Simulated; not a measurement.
# Gd2H4, PBE +U: a self-consistent calculation at fixed positions

Program: an electronic-structure code (development build), plane waves with its own PAW datasets. The cell is a known structure type with other elements put in, at an estimated volume. It was generated, and needn't be a real material.

## Input

Lengths are in Å, energies in eV and positions fractional. Keys for the starting density, mixing and convergence are left out.

```yaml
crystal:
  lattice:
    - [2.68504572, 2.68504572, 5.37009144]
    - [5.37009144, 2.68504572, 2.68504572]
    - [2.68504572, 5.37009144, 2.68504572]
  atoms:
    - { symbol: Gd, position: [0.0, 0.0, 0.0] }
    - { symbol: Gd, position: [0.5, 0.5, 0.5] }
    - { symbol: H, position: [0.125, 0.125, 0.125] }
    - { symbol: H, position: [0.625, 0.625, 0.625] }
    - { symbol: H, position: [0.375, 0.375, 0.375] }
    - { symbol: H, position: [0.875, 0.875, 0.875] }
kpoints:
  mp_grid: { grid: [6, 6, 6], shift: [0.0, 0.0, 0.0] }
magnetization:
  spin_polarized: true
scf:
  occupations: { method: gaussian, width: 0.0274 }
hamiltonian:
  pseudopotentials: { kind: paw }
  xc: pbe
  hubbard:
    projectors: all-electron-ortho-atomic
    sites: [{ species: Gd, l: f, u_eff: 2.35 }]
basis:
  ecutwfc: 420
```

## Result

- Free energy: -18731.7318 eV per cell, -3121.9553 eV per atom (its zero depends on the PAW datasets)
- Energy extrapolated to zero smearing: -18731.7315 eV per cell
- Valence electrons: 40
- k-points at the start of the run: 112 (the crystal's symmetry wasn't imposed)
- Spin: collinear
- Total spin moment of the cell: about 0.0 μB

Electrons near each atom are the smooth valence density's integral over a sphere (radii in Å: Gd 1.40, H 0.66). The spheres may overlap, only waves up to 11 Å⁻¹ are summed, and the values aren't ionic charges. The spin moments are the program's own, from other spheres that don't overlap.

| Atom | Electrons | Spin moment, μB |
|---|---|---|
| Gd 1 | 15.65 | -6.90 |
| Gd 2 | 15.65 | 6.90 |
| H 3 | 0.67 | 0.00 |
| H 4 | 0.67 | 0.00 |
| H 5 | 0.67 | 0.00 |
| H 6 | 0.67 | 0.00 |

Long-wave Fourier components of the smooth valence density, as its integral over the cell times exp(-iG·r), in electrons:

| h k l | d, Å | Re | Im |
|---|---|---|---|
| 1 1 0 | 3.100 | 21.2 | 0.00 |
| 0 1 1 | 3.100 | 21.2 | 0.00 |
| 2 2 2 | 3.100 | 21.2 | 0.00 |
| 1 0 1 | 3.100 | 21.2 | 0.00 |
| 1 2 1 | 2.685 | 16.1 | 0.00 |
| 2 1 1 | 2.685 | 16.1 | 0.00 |
| 1 1 2 | 2.685 | 16.1 | 0.00 |
| 0 1 -1 | 1.899 | 13.8 | 0.00 |
| 1 0 -1 | 1.899 | 13.8 | 0.00 |
| 3 3 2 | 1.899 | 13.8 | 0.00 |
| 1 -1 0 | 1.899 | 13.8 | 0.00 |
| 2 3 3 | 1.899 | 13.8 | 0.00 |
| 3 2 3 | 1.899 | 13.8 | 0.00 |
| 2 3 1 | 1.619 | 8.70 | 0.00 |

This state isn't known to be the ground state.
